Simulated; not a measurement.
# Rh4Tb2, r2SCAN: a self-consistent calculation at fixed positions

Program: an electronic-structure code (development build), plane waves with its own PAW datasets. The cell is a known structure type with other elements put in, then strained and with its atoms displaced. It was generated, and needn't be a real material.

## Input

Lengths are in Å, energies in eV and positions fractional. Keys for the starting density, mixing and convergence are left out.

```yaml
crystal:
  lattice:
    - [2.289532, 3.941937, 0.066196]
    - [-2.245177, 3.916329, 0.023275]
    - [0.054233, 0.065271, 5.711341]
  atoms:
    - { symbol: Rh, position: [0.037499, 0.966919, 0.968462] }
    - { symbol: Rh, position: [0.0153, 0.02082, 0.500393] }
    - { symbol: Tb, position: [0.311703, 0.375799, 0.267781] }
    - { symbol: Tb, position: [0.685361, 0.647435, 0.764885] }
    - { symbol: Rh, position: [0.344404, 0.309393, 0.788729] }
    - { symbol: Rh, position: [0.66851, 0.692054, 0.274471] }
kpoints:
  mp_grid: { grid: [5, 5, 3], shift: [0.5, 0.5, 0.5] }
magnetization:
  spin_polarized: false
scf:
  occupations: { method: gaussian, width: 0.0112 }
  lower_state_search: standard
hamiltonian:
  pseudopotentials: { kind: paw }
  xc: r2scan
basis:
  ecutwfc: 500
```

## Result

- Free energy: -45565.9761 eV per cell, -7594.3294 eV per atom (its zero depends on the PAW datasets)
- Energy extrapolated to zero smearing: -45565.9759 eV per cell
- Valence electrons: 106
- k-points at the start of the run: 38
- Spin: not polarised

Electrons near each atom are the smooth valence density's integral over a sphere (radii in Å: Rh 1.40, Tb 1.40). The spheres may overlap, only waves up to 11 Å⁻¹ are summed, and the values aren't ionic charges.

| Atom | Electrons |
|---|---|
| Rh 1 | 16.30 |
| Rh 2 | 16.26 |
| Tb 3 | 17.16 |
| Tb 4 | 17.19 |
| Rh 5 | 16.51 |
| Rh 6 | 16.46 |

Long-wave Fourier components of the smooth valence density, as its integral over the cell times exp(-iG·r), in electrons:

| h k l | d, Å | Re | Im |
|---|---|---|---|
| 0 0 1 | 5.710 | 0.72 | 2.73 |
| 1 0 0 | 3.946 | 1.12 | -3.81 |
| 1 1 0 | 3.928 | -2.35 | -1.79 |
| 0 1 0 | 3.908 | -2.08 | 2.36 |
| 1 0 1 | 3.289 | -4.07 | -1.72 |
| 1 1 1 | 3.271 | 3.71 | 5.47 |
| 0 1 -1 | 3.232 | -2.54 | -2.07 |
| 0 1 1 | 3.218 | 1.61 | 4.99 |
| 1 0 -1 | 3.205 | 1.78 | -4.33 |
| 1 1 -1 | 3.203 | -4.49 | 1.82 |
| 0 0 2 | 2.855 | -20.9 | 16.5 |
| 1 0 2 | 2.344 | 32.8 | -5.23 |
| 1 1 2 | 2.335 | 31.3 | -4.78 |
| 0 1 -2 | 2.311 | 31.9 | 0.68 |

This state isn't known to be the ground state.
